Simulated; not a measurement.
# RuLa2N2, HSE06: a self-consistent calculation at fixed positions

Program: an electronic-structure code (development build), plane waves with its own PAW datasets. The cell is a known structure type with other elements put in, at an estimated volume. It was generated, and needn't be a real material.

## Input

Lengths are in Å, energies in eV and positions fractional. Keys for the starting density, mixing and convergence are left out.

```yaml
crystal:
  lattice:
    - [0.0, 3.762624, 0.0]
    - [3.762624, 0.0, 0.0]
    - [1.881312, 1.881312, -6.645517]
  atoms:
    - { symbol: Ru, position: [0.0, 0.0, 0.0] }
    - { symbol: La, position: [0.336, 0.336, 0.328] }
    - { symbol: La, position: [0.664, 0.664, 0.672] }
    - { symbol: "N", position: [0.1455, 0.1455, 0.709] }
    - { symbol: "N", position: [0.8545, 0.8545, 0.291] }
kpoints:
  mp_grid: { grid: [3, 3, 2], shift: [0, 0, 0] }
magnetization:
  spin_polarized: false
scf:
  occupations: { method: methfessel_paxton, width: 0.0229 }
hamiltonian:
  pseudopotentials: { kind: paw }
  xc: hse06
basis:
  ecutwfc: 420
```

## Result

The hybrid ran on the mesh above. Its free energy and density were then corrected to a 5×5×3 mesh, by adding the change that a PBE run showed between the two meshes.

- Free energy: -19160.7128 eV per cell, -3832.1426 eV per atom (its zero depends on the PAW datasets)
- Valence electrons: 48
- k-points at the start of the run: 8
- Spin: not polarised

Electrons near each atom are the smooth valence density's integral over a sphere (radii in Å: Ru 1.40, La 1.40, N 1.02). The spheres may overlap, only waves up to 11 Å⁻¹ are summed, and the values aren't ionic charges.

| Atom | Electrons |
|---|---|
| Ru 1 | 15.29 |
| La 2 | 8.24 |
| La 3 | 8.24 |
| N 4 | 4.88 |
| N 5 | 4.88 |

Long-wave Fourier components of the smooth valence density, as its integral over the cell times exp(-iG·r), in electrons:

| h k l | d, Å | Re | Im |
|---|---|---|---|
| 0 0 1 | 6.646 | 3.79 | 0.00 |
| 0 1 0 | 3.620 | 10.5 | 0.00 |
| 0 1 1 | 3.620 | 10.5 | 0.00 |
| 1 0 0 | 3.620 | 10.5 | 0.00 |
| 1 0 1 | 3.620 | 10.5 | 0.00 |
| 0 0 2 | 3.323 | -0.99 | 0.00 |
| 0 1 2 | 2.868 | 10.4 | 0.00 |
| 0 1 -1 | 2.868 | 10.4 | 0.00 |
| 1 0 2 | 2.868 | 10.4 | 0.00 |
| 1 0 -1 | 2.868 | 10.4 | 0.00 |
| 1 1 1 | 2.661 | 20.9 | 0.00 |
| 1 -1 0 | 2.661 | 20.9 | 0.00 |
| 1 1 0 | 2.470 | 3.65 | 0.00 |
| 1 1 2 | 2.470 | 3.65 | 0.00 |

This state isn't known to be the ground state.
